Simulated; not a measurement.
# Ca2Te2, PBE: a self-consistent calculation at fixed positions

Program: an electronic-structure code (development build), plane waves with its own PAW datasets. The cell is strained, with displaced atoms. It was generated, and needn't be a real material.

## Input

Lengths are in Å, energies in eV and positions fractional. Keys for the starting density, mixing and convergence are left out.

```yaml
crystal:
  lattice:
    - [-3.146149, -0.000672, 3.236156]
    - [3.207861, -0.053314, 3.297867]
    - [-0.052642, 6.461164, -0.053986]
  atoms:
    - { symbol: Ca, position: [0.00581, 0.998471, 0.019331] }
    - { symbol: Ca, position: [0.530177, 0.489646, 0.491292] }
    - { symbol: Te, position: [0.995084, 0.037532, 0.501016] }
    - { symbol: Te, position: [0.508352, 0.50165, 0.997942] }
kpoints:
  mp_grid: { grid: [4, 4, 3], shift: [0.5, 0.5, 0.0] }
magnetization:
  spin_polarized: false
scf:
  occupations: { method: fermi_dirac }
  lower_state_search: "off"
hamiltonian:
  pseudopotentials: { kind: paw }
  xc: pbe
basis:
  ecutwfc: 420
```

## Result

- Free energy: -17600.1041 eV per cell, -4400.0260 eV per atom (its zero depends on the PAW datasets)
- Energy extrapolated to zero smearing: -17600.1040 eV per cell
- Valence electrons: 52
- k-points at the start of the run: 24
- Spin: not polarised

Electrons near each atom are the smooth valence density's integral over a sphere (radii in Å: Ca 1.40, Te 1.40). The spheres may overlap, only waves up to 11 Å⁻¹ are summed, and the values aren't ionic charges.

| Atom | Electrons |
|---|---|
| Ca 1 | 8.36 |
| Ca 2 | 8.39 |
| Te 3 | 14.24 |
| Te 4 | 14.22 |

Long-wave Fourier components of the smooth valence density, as the integral over the cell of the density times exp(-iG·r), in electrons:

| h k l | d, Å | Re | Im |
|---|---|---|---|
| 0 0 1 | 6.460 | -0.05 | -1.22 |
| 0 1 0 | 4.598 | -0.34 | -3.24 |
| 1 0 0 | 4.512 | 0.14 | 2.16 |
| 0 1 -1 | 3.788 | -9.19 | 3.80 |
| 0 1 1 | 3.705 | -9.03 | 2.71 |
| 1 0 1 | 3.699 | -9.38 | -1.75 |
| 1 0 -1 | 3.699 | -9.44 | -0.72 |
| 1 1 0 | 3.266 | 31.9 | -3.60 |
| 0 0 2 | 3.230 | 31.7 | -0.64 |
| 1 -1 0 | 3.176 | 30.8 | 0.46 |
| 1 1 -1 | 2.934 | 0.21 | 2.64 |
| 1 1 1 | 2.896 | 0.13 | 1.00 |
| 1 -1 1 | 2.869 | 0.34 | -2.44 |
| 1 -1 -1 | 2.832 | 0.56 | -0.85 |

This state isn't known to be the ground state.
